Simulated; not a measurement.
# Pd3Tl3Ce3, a composed functional: a self-consistent calculation at fixed positions

Program: an electronic-structure code (development build), plane waves with its own PAW datasets. The cell is strained, with displaced atoms. It was generated, and needn't be a real material.

## Input

Lengths are in Å, energies in eV and positions fractional. Keys for the starting density, mixing and convergence are left out.

```yaml
crystal:
  lattice:
    - [7.898151, 0.028792, -0.009433]
    - [-3.924141, 6.891066, 0.053141]
    - [-0.004768, 0.028265, 3.919852]
  atoms:
    - { symbol: Pd, position: [0.992324, 0.000204, 0.475914] }
    - { symbol: Tl, position: [0.244497, 0.008824, 0.043339] }
    - { symbol: Tl, position: [0.751791, 0.765808, 0.983084] }
    - { symbol: Tl, position: [0.980743, 0.227924, 0.005014] }
    - { symbol: Pd, position: [0.330268, 0.669754, 0.986442] }
    - { symbol: Pd, position: [0.685067, 0.354316, 0.018002] }
    - { symbol: Ce, position: [0.582732, 0.995688, 0.525679] }
    - { symbol: Ce, position: [0.42261, 0.429259, 0.488522] }
    - { symbol: Ce, position: [0.018233, 0.598998, 0.50217] }
kpoints:
  mp_grid: { grid: [3, 3, 5], shift: [0.0, 0.5, 0.5] }
magnetization:
  spin_polarized: false
scf:
  occupations: { method: fermi_dirac }
  lower_state_search: standard
hamiltonian:
  pseudopotentials: { kind: paw }
  xc: { exchange: r2scan, correlation: pbesol }
basis:
  ecutwfc: 500
```

## Result

- Free energy: -75205.7036 eV per cell, -8356.1893 eV per atom (its zero depends on the PAW datasets)
- Energy extrapolated to zero smearing: -75205.4015 eV per cell
- Valence electrons: 129
- k-points at the start of the run: 23
- Spin: not polarised

Electrons near each atom are the smooth valence density's integral over a sphere (radii in Å: Pd 1.40, Tl 1.40, Ce 1.40). The spheres may overlap, only waves up to 11 Å⁻¹ are summed, and the values aren't ionic charges.

| Atom | Electrons |
|---|---|
| Pd 1 | 17.53 |
| Tl 2 | 11.45 |
| Tl 3 | 11.48 |
| Tl 4 | 11.47 |
| Pd 5 | 17.38 |
| Pd 6 | 17.31 |
| Ce 7 | 9.29 |
| Ce 8 | 9.27 |
| Ce 9 | 9.29 |

Long-wave Fourier components of the smooth valence density, as its integral over the cell times exp(-iG·r), in electrons:

| h k l | d, Å | Re | Im |
|---|---|---|---|
| 0 1 0 | 6.905 | 5.54 | 2.52 |
| 1 0 0 | 6.878 | 6.38 | 2.06 |
| 1 -1 0 | 6.835 | 5.10 | 2.13 |
| 1 1 0 | 3.990 | 28.0 | -6.40 |
| 1 -2 0 | 3.965 | 27.0 | -0.41 |
| 2 -1 0 | 3.949 | 22.6 | 5.78 |
| 0 0 1 | 3.920 | 20.5 | -3.52 |
| 0 2 0 | 3.452 | 6.05 | -0.63 |
| 2 0 0 | 3.439 | 0.28 | 2.81 |
| 0 1 1 | 3.430 | -16.9 | -2.82 |
| 2 -2 0 | 3.417 | 3.44 | 1.09 |
| 1 -1 -1 | 3.414 | -8.71 | 2.05 |
| 1 0 1 | 3.413 | -12.9 | -0.96 |
| 1 0 -1 | 3.398 | -10.6 | 4.13 |

This state isn't known to be the ground state.
